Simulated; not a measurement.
# Si2Y, PBE0: a self-consistent calculation at fixed positions

Program: an electronic-structure code (development build), plane waves with its own PAW datasets. The cell matches entry 1541215 of the Crystallography Open Database, at 0.986 times its volume per atom.

## Input

Lengths are in Å, energies in eV and positions fractional. Keys for the starting density, mixing and convergence are left out.

```yaml
crystal:
  lattice:
    - [3.832172, 0.0, 0.0]
    - [-1.916086, 3.31876, 0.0]
    - [0.0, 0.0, 4.120829]
  atoms:
    - { symbol: Si, position: [0.3333, 0.6667, 0.5] }
    - { symbol: Si, position: [0.6666, 0.3333, 0.5] }
    - { symbol: "Y", position: [0.0, 0.0, 0.0] }
kpoints:
  mp_grid: { grid: [3, 3, 3], shift: [0, 0, 0] }
magnetization:
  spin_polarized: false
scf:
  occupations: { method: gaussian, width: 0.0199 }
hamiltonian:
  pseudopotentials: { kind: paw }
  xc: pbe0
basis:
  ecutwfc: 420
```

## Result

The hybrid ran on the mesh above. Its free energy and density were then corrected to a 5×5×5 mesh, by adding the change that a PBE run showed between the two meshes.

- Free energy: -5125.2254 eV per cell, -1708.4085 eV per atom (its zero depends on the PAW datasets)
- Valence electrons: 19
- k-points at the start of the run: 8
- Spin: not polarised

Electrons near each atom are the smooth valence density's integral over a sphere (radii in Å: Si 1.40, Y 1.40). The spheres may overlap, only waves up to 11 Å⁻¹ are summed, and the values aren't ionic charges.

| Atom | Electrons |
|---|---|
| Si 1 | 3.97 |
| Si 2 | 3.97 |
| Y 3 | 8.97 |

Long-wave Fourier components of the smooth valence density, as its integral over the cell times exp(-iG·r), in electrons:

| h k l | d, Å | Re | Im |
|---|---|---|---|
| 0 0 1 | 4.121 | 2.95 | 0.00 |
| 0 1 0 | 3.319 | 4.42 | 0.00 |
| 1 0 0 | 3.319 | 4.42 | 0.00 |
| 1 -1 0 | 3.319 | 4.42 | 0.00 |
| 0 1 1 | 2.585 | 4.92 | 0.00 |
| 0 1 -1 | 2.585 | 4.92 | 0.00 |
| 1 0 1 | 2.585 | 4.93 | 0.00 |
| 1 0 -1 | 2.585 | 4.93 | 0.00 |
| 1 -1 1 | 2.585 | 4.93 | 0.00 |
| 1 -1 -1 | 2.585 | 4.93 | 0.00 |
| 0 0 2 | 2.060 | 3.11 | 0.00 |
| 1 1 0 | 1.916 | 2.47 | 0.00 |
| 1 -2 0 | 1.916 | 2.47 | 0.00 |
| 2 -1 0 | 1.916 | 2.45 | 0.00 |

This state isn't known to be the ground state.
